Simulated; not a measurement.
# O6Ce2H6, a composed functional: a self-consistent calculation at fixed positions

Program: an electronic-structure code (development build), plane waves with its own PAW datasets. The cell is a known structure type with other elements put in, at an estimated volume. It was generated, and needn't be a real material.

## Input

Lengths are in Å, energies in eV and positions fractional. Keys for the starting density, mixing and convergence are left out.

```yaml
crystal:
  lattice:
    - [6.423805, 0.0, 0.0]
    - [-3.211903, 5.563183, 0.0]
    - [0.0, 0.0, 3.64248]
  atoms:
    - { symbol: O, position: [0.3951, 0.3112, 0.25] }
    - { symbol: O, position: [0.0839, 0.3951, 0.75] }
    - { symbol: O, position: [0.6888, 0.0839, 0.25] }
    - { symbol: O, position: [0.6049, 0.6888, 0.75] }
    - { symbol: O, position: [0.9161, 0.6049, 0.25] }
    - { symbol: O, position: [0.3112, 0.9161, 0.75] }
    - { symbol: Ce, position: [0.33333, 0.66667, 0.25] }
    - { symbol: Ce, position: [0.66666, 0.33333, 0.75] }
    - { symbol: H, position: [0.277054, 0.135931, 0.25] }
    - { symbol: H, position: [0.141123, 0.277054, 0.75] }
    - { symbol: H, position: [0.864069, 0.141123, 0.25] }
    - { symbol: H, position: [0.722946, 0.864069, 0.75] }
    - { symbol: H, position: [0.858877, 0.722946, 0.25] }
    - { symbol: H, position: [0.135931, 0.858877, 0.75] }
kpoints:
  mp_grid: { grid: [3, 3, 5], shift: [0.0, 0.0, 0.0] }
magnetization:
  spin_polarized: false
scf:
  occupations: { method: fermi_dirac, width: 0.1035 }
  lower_state_search: "off"
hamiltonian:
  pseudopotentials: { kind: paw }
  xc: { exchange: { pbe: 0.4, b88: 0.6 }, correlation: pbe }
basis:
  ecutwfc: 420
```

## Result

- Free energy: -16696.2594 eV per cell, -1192.5900 eV per atom (its zero depends on the PAW datasets)
- Energy extrapolated to zero smearing: -16695.9474 eV per cell
- Valence electrons: 66
- k-points at the start of the run: 9
- Spin: not polarised

Electrons near each atom are the smooth valence density's integral over a sphere (radii in Å: O 0.95, Ce 1.40, H 0.66). The spheres may overlap, only waves up to 11 Å⁻¹ are summed, and the values aren't ionic charges.

| Atom | Electrons |
|---|---|
| O 1 | 5.85 |
| O 2 | 5.85 |
| O 3 | 5.85 |
| O 4 | 5.85 |
| O 5 | 5.85 |
| O 6 | 5.85 |
| Ce 7 | 9.35 |
| Ce 8 | 9.35 |
| H 9 | 0.99 |
| H 10 | 0.99 |
| H 11 | 0.99 |
| H 12 | 0.99 |
| H 13 | 0.99 |
| H 14 | 0.99 |

Long-wave Fourier components of the smooth valence density, as its integral over the cell times exp(-iG·r), in electrons:

| h k l | d, Å | Re | Im |
|---|---|---|---|
| 0 1 0 | 5.563 | -10.5 | 0.00 |
| 1 0 0 | 5.563 | -10.5 | 0.00 |
| 1 -1 0 | 5.563 | -10.5 | 0.00 |
| 2 -1 0 | 3.212 | -1.09 | 0.00 |
| 1 1 0 | 3.212 | -1.09 | 0.00 |
| 1 -2 0 | 3.212 | -1.09 | 0.00 |
| 0 1 1 | 3.047 | 0.17 | 0.00 |
| 0 1 -1 | 3.047 | -0.17 | 0.00 |
| 1 0 1 | 3.047 | -0.17 | 0.00 |
| 1 0 -1 | 3.047 | 0.17 | 0.00 |
| 1 -1 1 | 3.047 | 0.17 | 0.00 |
| 1 -1 -1 | 3.047 | -0.17 | 0.00 |
| 0 2 0 | 2.782 | -5.27 | 0.00 |
| 2 0 0 | 2.782 | -5.27 | 0.00 |

This state isn't known to be the ground state.
